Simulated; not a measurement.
# PbTiO3, PBE0: a self-consistent calculation at fixed positions

Program: an electronic-structure code (development build), plane waves with its own PAW datasets. The cell matches entry 9011192 of the Crystallography Open Database, at 1.047 times its volume per atom.

## Input

Lengths are in Å, energies in eV and positions fractional. Keys for the starting density, mixing and convergence are left out.

```yaml
crystal:
  lattice:
    - [3.964991, 0.0, 0.0]
    - [0.0, 3.964991, 0.0]
    - [0.0, 0.0, 4.219847]
  atoms:
    - { symbol: Pb, position: [0.0, 0.0, 0.0] }
    - { symbol: Ti, position: [0.5, 0.5, 0.539], spin: 1.0 }
    - { symbol: O, position: [0.5, 0.5, 0.114] }
    - { symbol: O, position: [0.5, 0.0, 0.617] }
    - { symbol: O, position: [0.0, 0.5, 0.617] }
kpoints:
  mp_grid: { grid: [3, 3, 3], shift: [0, 0, 0] }
magnetization:
  spin_polarized: true
scf:
  occupations: { method: fermi_dirac }
hamiltonian:
  pseudopotentials: { kind: paw }
  xc: pbe0
basis:
  ecutwfc: 420
```

## Result

The hybrid ran on the mesh above. Its free energy and density were then corrected to a 5×5×4 mesh, by adding the change that a PBE run showed between the two meshes.

- Free energy: -16112.2915 eV per cell, -3222.4583 eV per atom (its zero depends on the PAW datasets)
- Valence electrons: 44
- k-points at the start of the run: 6
- Spin: collinear, with every site's spin moment under 0.01 μB

Electrons near each atom are the smooth valence density's integral over a sphere (radii in Å: Pb 1.40, Ti 1.40, O 0.95). The spheres may overlap, only waves up to 11 Å⁻¹ are summed, and the values aren't ionic charges.

| Atom | Electrons |
|---|---|
| Pb 1 | 11.76 |
| Ti 2 | 11.68 |
| O 3 | 5.71 |
| O 4 | 5.72 |
| O 5 | 5.72 |

Long-wave Fourier components of the smooth valence density, as its integral over the cell times exp(-iG·r), in electrons:

| h k l | d, Å | Re | Im |
|---|---|---|---|
| 0 0 1 | 4.220 | -2.66 | 5.68 |
| 0 1 0 | 3.965 | -4.30 | 0.00 |
| 1 0 0 | 3.965 | -4.30 | 0.00 |
| 0 1 1 | 2.890 | 10.5 | 1.23 |
| 0 1 -1 | 2.890 | 10.5 | -1.23 |
| 1 0 1 | 2.890 | 10.5 | 1.23 |
| 1 0 -1 | 2.890 | 10.5 | -1.23 |
| 1 1 0 | 2.804 | 9.28 | 0.00 |
| 1 -1 0 | 2.804 | 9.28 | 0.00 |
| 1 1 1 | 2.335 | 8.25 | -6.05 |
| 1 1 -1 | 2.335 | 8.25 | 6.05 |
| 1 -1 1 | 2.335 | 8.25 | -6.05 |
| 1 -1 -1 | 2.335 | 8.25 | 6.05 |
| 0 0 2 | 2.110 | 10.2 | -12.1 |

This state isn't known to be the ground state. A hybrid can settle in a wrong state on a partly filled d or f shell, so these values are doubtful.
